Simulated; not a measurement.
# Cm4As4, PBE +U: a self-consistent calculation at fixed positions

Program: an electronic-structure code (development build), plane waves with its own PAW datasets. The cell is strained, with displaced atoms. It was generated, and needn't be a real material.

## Input

Lengths are in Å, energies in eV and positions fractional. Keys for the starting density, mixing and convergence are left out.

```yaml
crystal:
  lattice:
    - [-2.95081, 5.901089, 2.95082]
    - [2.949562, -2.949961, 5.899225]
    - [2.950893, 2.950727, -0.000282]
  atoms:
    - { symbol: Cm, position: [0.24334, 0.367717, 0.83515] }
    - { symbol: Cm, position: [0.280455, 0.9296, 0.434892] }
    - { symbol: Cm, position: [0.747727, 0.144718, 0.654791] }
    - { symbol: Cm, position: [0.718355, 0.606289, 0.118607] }
    - { symbol: As, position: [0.975425, 0.043068, 0.998623] }
    - { symbol: As, position: [0.963027, 0.499247, 0.466728] }
    - { symbol: As, position: [0.541228, 0.747499, 0.791379] }
    - { symbol: As, position: [0.513952, 0.222588, 0.308943] }
kpoints:
  mp_grid: { grid: [3, 3, 5], shift: [0.5, 0.5, 0.0] }
magnetization:
  spin_polarized: true
scf:
  occupations: { method: gaussian, width: 0.0114 }
hamiltonian:
  pseudopotentials: { kind: paw }
  xc: pbe
  hubbard:
    projectors: all-electron-ortho-atomic
    sites: [{ species: Cm, l: f, u_eff: 6.45 }]
basis:
  ecutwfc: 420
```

## Result

- Free energy: -84206.7658 eV per cell, -10525.8457 eV per atom (its zero depends on the PAW datasets)
- Energy extrapolated to zero smearing: -84206.7658 eV per cell
- Valence electrons: 132
- k-points at the start of the run: 23
- Spin: collinear
- Total spin moment of the cell: about 28.0 μB

Electrons near each atom are the smooth valence density's integral over a sphere (radii in Å: Cm 1.40, As 1.40). The spheres may overlap, only waves up to 11 Å⁻¹ are summed, and the values aren't ionic charges. The spin moments are the program's own, from other spheres that don't overlap.

| Atom | Electrons | Spin moment, μB |
|---|---|---|
| Cm 1 | 15.31 | 6.77 |
| Cm 2 | 15.40 | 6.52 |
| Cm 3 | 15.50 | 6.65 |
| Cm 4 | 15.47 | 6.50 |
| As 5 | 14.31 | -0.13 |
| As 6 | 14.22 | -0.15 |
| As 7 | 14.36 | -0.11 |
| As 8 | 14.64 | -0.09 |

Long-wave Fourier components of the smooth valence density, as its integral over the cell times exp(-iG·r), in electrons:

| h k l | d, Å | Re | Im |
|---|---|---|---|
| 0 1 0 | 7.115 | 2.59 | -11.1 |
| 1 0 0 | 6.814 | -5.54 | 10.1 |
| 1 -1 0 | 5.415 | 0.52 | 0.34 |
| 1 1 0 | 4.542 | -6.33 | -11.9 |
| 0 0 1 | 3.990 | -3.88 | 5.47 |
| 1 0 1 | 3.990 | 4.77 | 6.71 |
| 1 -1 1 | 3.558 | 2.20 | 21.4 |
| 0 1 1 | 3.558 | -2.54 | 7.09 |
| 0 2 0 | 3.557 | 4.89 | -11.9 |
| 2 0 0 | 3.407 | -0.64 | -0.45 |
| 0 1 -1 | 3.407 | -1.44 | 3.76 |
| 1 1 1 | 3.407 | 3.95 | -0.53 |
| 1 -2 0 | 3.406 | -1.63 | -5.27 |
| 2 -1 0 | 3.305 | -3.00 | 3.28 |

This state isn't known to be the ground state. An open f shell has many self-consistent states, and a run often ends in a higher one.
